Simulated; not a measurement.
# SNi2Se4Cd, r2SCAN: a self-consistent calculation at fixed positions

Program: an electronic-structure code (development build), plane waves with its own PAW datasets. The cell is a known structure type with other elements put in, at an estimated volume. It was generated, and needn't be a real material.

## Input

Lengths are in Å, energies in eV and positions fractional. Keys for the starting density, mixing and convergence are left out.

```yaml
crystal:
  lattice:
    - [0.0, 5.751752, 0.0]
    - [5.751752, 0.0, 0.0]
    - [2.875876, 2.875876, -5.530065]
  atoms:
    - { symbol: S, position: [0.5, 0.5, 0.0] }
    - { symbol: Ni, position: [0.25, 0.75, 0.5] }
    - { symbol: Ni, position: [0.75, 0.25, 0.5] }
    - { symbol: Se, position: [0.4042, 0.4042, 0.7326] }
    - { symbol: Se, position: [0.5958, 0.1368, 0.2674] }
    - { symbol: Se, position: [0.8632, 0.8632, 0.7326] }
    - { symbol: Se, position: [0.1368, 0.5958, 0.2674] }
    - { symbol: Cd, position: [0.0, 0.0, 0.0] }
kpoints:
  mp_grid: { grid: [4, 4, 3], shift: [0.0, 0.0, 0.0] }
magnetization:
  spin_polarized: false
scf:
  occupations: { method: tetrahedron }
  lower_state_search: "off"
hamiltonian:
  pseudopotentials: { kind: paw }
  xc: r2scan
basis:
  ecutwfc: 500
```

## Result

- Free energy: -42776.7522 eV per cell, -5347.0940 eV per atom (its zero depends on the PAW datasets)
- Valence electrons: 126
- k-points at the start of the run: 17
- Spin: not polarised

Electrons near each atom are the smooth valence density's integral over a sphere (radii in Å: S 1.32, Ni 1.38, Se 1.40, Cd 1.40). The spheres may overlap, only waves up to 11 Å⁻¹ are summed, and the values aren't ionic charges.

| Atom | Electrons |
|---|---|
| S 1 | 5.30 |
| Ni 2 | 17.54 |
| Ni 3 | 17.54 |
| Se 4 | 15.09 |
| Se 5 | 15.08 |
| Se 6 | 15.08 |
| Se 7 | 15.08 |
| Cd 8 | 18.74 |

Long-wave Fourier components of the smooth valence density, as its integral over the cell times exp(-iG·r), in electrons:

| h k l | d, Å | Re | Im |
|---|---|---|---|
| 0 0 1 | 5.530 | -17.0 | 0.00 |
| 0 1 0 | 5.103 | 8.00 | 0.00 |
| 0 1 1 | 5.103 | 8.00 | 0.00 |
| 1 0 0 | 5.103 | 8.00 | 0.00 |
| 1 0 1 | 5.103 | 8.00 | 0.00 |
| 1 1 1 | 4.067 | -10.4 | 0.00 |
| 1 -1 0 | 4.067 | -10.4 | 0.00 |
| 1 1 0 | 3.276 | 45.3 | 44.8 |
| 1 1 2 | 3.276 | 45.3 | -44.8 |
| 1 -1 1 | 3.276 | 45.3 | 44.8 |
| 1 -1 -1 | 3.276 | 45.3 | -44.8 |
| 0 1 2 | 3.104 | 15.8 | 0.00 |
| 0 1 -1 | 3.104 | 15.8 | 0.00 |
| 1 0 2 | 3.104 | 15.8 | 0.00 |

This state isn't known to be the ground state.
